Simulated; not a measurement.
# Sr2H2I2, a composed functional: a self-consistent calculation at fixed positions

Program: an electronic-structure code (development build), plane waves with its own PAW datasets. The cell is a crystal's, with a point defect. It was generated, and needn't be a real material.

## Input

Lengths are in Å, energies in eV and positions fractional. Keys for the starting density, mixing and convergence are left out.

```yaml
crystal:
  lattice:
    - [4.440362, 0.033892, 0.029285]
    - [0.033892, 4.436667, 0.034466]
    - [0.056614, 0.06663, 8.550455]
  atoms:
    - { symbol: Sr, position: [0.995822, 0.508651, 0.192011] }
    - { symbol: H, position: [0.548773, 0.922072, 0.787094] }
    - { symbol: H, position: [0.040609, 0.055665, 0.983841] }
    - { symbol: Sr, position: [0.46059, 0.551254, 0.026152] }
    - { symbol: I, position: [0.016885, 0.506678, 0.672757] }
    - { symbol: I, position: [0.556257, 0.954744, 0.349101] }
kpoints:
  mp_grid: { grid: [3, 3, 1], shift: [0, 0, 0] }
magnetization:
  spin_polarized: false
scf:
  occupations: { method: fermi_dirac }
hamiltonian:
  pseudopotentials: { kind: paw }
  xc:
    exchange: pbe
    correlation: pbe
    exx: { coeff: 0.159, omega: 0.228 }
basis:
  ecutwfc: 420
```

## Result

The hybrid ran on the mesh above. Its free energy and density were then corrected to a 4×4×2 mesh, by adding the change that a PBE run showed between the two meshes.

- Free energy: -22153.2355 eV per cell, -3692.2059 eV per atom (its zero depends on the PAW datasets)
- Valence electrons: 56
- k-points at the start of the run: 5
- Spin: not polarised

Electrons near each atom are the smooth valence density's integral over a sphere (radii in Å: Sr 1.40, H 0.66, I 1.40). The spheres may overlap, only waves up to 11 Å⁻¹ are summed, and the values aren't ionic charges.

| Atom | Electrons |
|---|---|
| Sr 1 | 8.24 |
| H 2 | 0.49 |
| H 3 | 0.54 |
| Sr 4 | 8.19 |
| I 5 | 15.01 |
| I 6 | 15.09 |

Long-wave Fourier components of the smooth valence density, as the integral over the cell of the density times exp(-iG·r), in electrons:

| h k l | d, Å | Re | Im |
|---|---|---|---|
| 0 0 1 | 8.549 | -3.64 | -7.12 |
| 1 0 0 | 4.440 | 1.03 | 1.68 |
| 0 1 0 | 4.436 | -11.6 | 6.81 |
| 0 0 2 | 4.275 | -10.2 | -4.42 |
| 0 1 1 | 3.962 | -5.19 | -13.6 |
| 1 0 1 | 3.961 | 2.35 | 11.5 |
| 1 0 -1 | 3.919 | -6.24 | -18.3 |
| 0 1 -1 | 3.913 | -10.4 | 12.6 |
| 1 1 0 | 3.162 | -21.0 | 1.49 |
| 1 -1 0 | 3.115 | -19.2 | 9.71 |
| 0 1 2 | 3.102 | 0.13 | 22.7 |
| 1 0 2 | 3.100 | -13.9 | -21.8 |
| 1 0 -2 | 3.059 | -4.31 | 17.2 |
| 0 1 -2 | 3.055 | 3.91 | -23.4 |

This state isn't known to be the ground state.
